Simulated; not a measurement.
# Dy4Cu2S8, a composed functional: a self-consistent calculation at fixed positions

Program: an electronic-structure code (development build), plane waves with its own PAW datasets. The cell is a known structure type with other elements put in, then strained and with its atoms displaced. It was generated, and needn't be a real material.

## Input

Lengths are in Å, energies in eV and positions fractional. Keys for the starting density, mixing and convergence are left out.

```yaml
crystal:
  lattice:
    - [-0.380042, 5.420109, 5.41388]
    - [5.267248, -0.242221, 5.27606]
    - [5.222309, 5.23735, -0.197282]
  atoms:
    - { symbol: Dy, position: [0.625678, 0.615364, 0.657131] }
    - { symbol: Dy, position: [0.128655, 0.635412, 0.61917] }
    - { symbol: Dy, position: [0.594419, 0.603698, 0.162468] }
    - { symbol: Dy, position: [0.635059, 0.098687, 0.638039] }
    - { symbol: Cu, position: [0.999871, 0.026538, 0.969459] }
    - { symbol: Cu, position: [0.250336, 0.256285, 0.25673] }
    - { symbol: S, position: [0.36841, 0.343741, 0.395593] }
    - { symbol: S, position: [0.363854, 0.883854, 0.867516] }
    - { symbol: S, position: [0.392173, 0.3315, 0.852788] }
    - { symbol: S, position: [0.874711, 0.383468, 0.868627] }
    - { symbol: S, position: [0.871735, 0.347775, 0.392433] }
    - { symbol: S, position: [0.884597, 0.872227, 0.87229] }
    - { symbol: S, position: [0.360911, 0.890356, 0.390261] }
    - { symbol: S, position: [0.8617, 0.895235, 0.37784] }
kpoints:
  mp_grid: { grid: [3, 3, 3], shift: [0.5, 0.5, 0.5] }
magnetization:
  spin_polarized: false
scf:
  occupations: { method: fermi_dirac }
  lower_state_search: "off"
hamiltonian:
  pseudopotentials: { kind: paw }
  xc: { exchange: { pbe: 0.31, slater: 0.69 }, correlation: lda }
basis:
  ecutwfc: 420
```

## Result

- Free energy: -62180.1694 eV per cell, -4441.4407 eV per atom (its zero depends on the PAW datasets)
- Energy extrapolated to zero smearing: -62178.7289 eV per cell
- Valence electrons: 166
- k-points at the start of the run: 14
- Spin: not polarised

Electrons near each atom are the smooth valence density's integral over a sphere (radii in Å: Dy 1.40, Cu 1.40, S 1.32). The spheres may overlap, only waves up to 11 Å⁻¹ are summed, and the values aren't ionic charges.

| Atom | Electrons |
|---|---|
| Dy 1 | 17.95 |
| Dy 2 | 17.93 |
| Dy 3 | 17.85 |
| Dy 4 | 18.12 |
| Cu 5 | 18.55 |
| Cu 6 | 18.63 |
| S 7 | 5.51 |
| S 8 | 5.34 |
| S 9 | 5.35 |
| S 10 | 5.41 |
| S 11 | 5.28 |
| S 12 | 5.38 |
| S 13 | 5.32 |
| S 14 | 5.32 |

Long-wave Fourier components of the smooth valence density, as its integral over the cell times exp(-iG·r), in electrons:

| h k l | d, Å | Re | Im |
|---|---|---|---|
| 1 0 0 | 6.551 | -8.63 | 5.05 |
| 0 1 0 | 6.334 | -4.32 | 1.80 |
| 0 0 1 | 6.265 | -10.2 | 12.8 |
| 1 1 1 | 5.967 | -3.40 | -9.74 |
| 1 0 1 | 5.437 | -4.65 | 4.58 |
| 1 1 0 | 5.436 | 5.09 | -1.45 |
| 0 1 1 | 5.415 | -2.99 | 2.40 |
| 1 -1 0 | 3.997 | 31.8 | 3.59 |
| 1 0 -1 | 3.961 | 32.9 | -3.63 |
| 0 1 -1 | 3.872 | 31.3 | -10.1 |
| 2 1 1 | 3.816 | 31.2 | 5.43 |
| 1 2 1 | 3.722 | 30.4 | -1.95 |
| 1 1 2 | 3.694 | 32.2 | 5.86 |
| 1 -1 -1 | 3.395 | 30.9 | 32.7 |

This state isn't known to be the ground state.
